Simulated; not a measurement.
# Ir8Ho4, PBE: a self-consistent calculation at fixed positions

Program: an electronic-structure code (development build), plane waves with its own PAW datasets. The cell matches entry 1537873 of the Crystallography Open Database, at 1.038 times its volume per atom.

## Input

Lengths are in Å, energies in eV and positions fractional. Keys for the starting density, mixing and convergence are left out.

```yaml
crystal:
  lattice:
    - [3.79153105, 7.58306211, 3.79153105]
    - [3.79153105, 0.0, 3.79153105]
    - [-3.79153105, 0.0, 3.79153105]
  atoms:
    - { symbol: Ir, position: [0.125, 0.625, 0.5], spin: 1.0 }
    - { symbol: Ir, position: [0.625, 0.625, 0.0], spin: -1.0 }
    - { symbol: Ir, position: [0.375, 0.625, 0.75], spin: 1.0 }
    - { symbol: Ir, position: [0.875, 0.625, 0.25], spin: -1.0 }
    - { symbol: Ir, position: [0.375, 0.625, 0.25], spin: 1.0 }
    - { symbol: Ir, position: [0.875, 0.625, 0.75], spin: -1.0 }
    - { symbol: Ir, position: [0.125, 0.125, 0.5], spin: 1.0 }
    - { symbol: Ir, position: [0.625, 0.125, 0.0], spin: -1.0 }
    - { symbol: Ho, position: [0.0, 0.0, 0.0], spin: 4.0 }
    - { symbol: Ho, position: [0.5, 0.0, 0.5], spin: -4.0 }
    - { symbol: Ho, position: [0.25, 0.25, 0.0], spin: 4.0 }
    - { symbol: Ho, position: [0.75, 0.25, 0.5], spin: -4.0 }
kpoints:
  mp_grid: { grid: [3, 4, 4], shift: [0.0, 0.5, 0.5] }
magnetization:
  spin_polarized: true
scf:
  occupations: { method: fermi_dirac, width: 0.0134 }
hamiltonian:
  pseudopotentials: { kind: paw }
  xc: pbe
basis:
  ecutwfc: 420
```

## Result

- Free energy: -140768.3240 eV per cell, -11730.6937 eV per atom (its zero depends on the PAW datasets)
- Energy extrapolated to zero smearing: -140768.3187 eV per cell
- Valence electrons: 220
- k-points at the start of the run: 24 (the crystal's symmetry wasn't imposed)
- Spin: collinear

Electrons near each atom are the smooth valence density's integral over a sphere (radii in Å: Ir 1.40, Ho 1.40). The spheres may overlap, only waves up to 11 Å⁻¹ are summed, and the values aren't ionic charges. The spin moments are the program's own, from other spheres that don't overlap.

| Atom | Electrons | Spin moment, μB |
|---|---|---|
| Ir 1 | 16.10 | 0.01 |
| Ir 2 | 16.10 | -0.01 |
| Ir 3 | 16.10 | 0.01 |
| Ir 4 | 16.10 | -0.01 |
| Ir 5 | 16.10 | 0.00 |
| Ir 6 | 16.10 | 0.00 |
| Ir 7 | 16.10 | 0.01 |
| Ir 8 | 16.10 | -0.01 |
| Ho 9 | 18.92 | 3.72 |
| Ho 10 | 18.92 | -3.72 |
| Ho 11 | 18.92 | 3.72 |
| Ho 12 | 18.92 | -3.72 |

Long-wave Fourier components of the smooth valence density, as its integral over the cell times exp(-iG·r), in electrons:

| h k l | d, Å | Re | Im |
|---|---|---|---|
| 0 1 0 | 4.378 | -3.85 | 3.85 |
| 2 1 0 | 4.378 | -3.86 | -3.85 |
| 1 0 -1 | 4.378 | -3.85 | 3.85 |
| 1 0 1 | 4.378 | -3.85 | 3.85 |
| 1 -1 1 | 2.681 | 49.3 | 0.00 |
| 1 -1 -1 | 2.681 | 49.3 | 0.00 |
| 3 1 1 | 2.681 | 49.3 | 0.00 |
| 3 1 -1 | 2.681 | 49.3 | 0.00 |
| 2 2 0 | 2.681 | 49.3 | 0.00 |
| 0 0 2 | 2.681 | 49.3 | 0.00 |
| 2 -1 0 | 2.286 | 41.7 | -41.7 |
| 3 0 1 | 2.286 | 41.7 | 41.7 |
| 3 0 -1 | 2.286 | 41.7 | 41.7 |
| 4 1 0 | 2.286 | 41.7 | -41.7 |

This state isn't known to be the ground state. An open f shell has many self-consistent states, and a run often ends in a higher one.
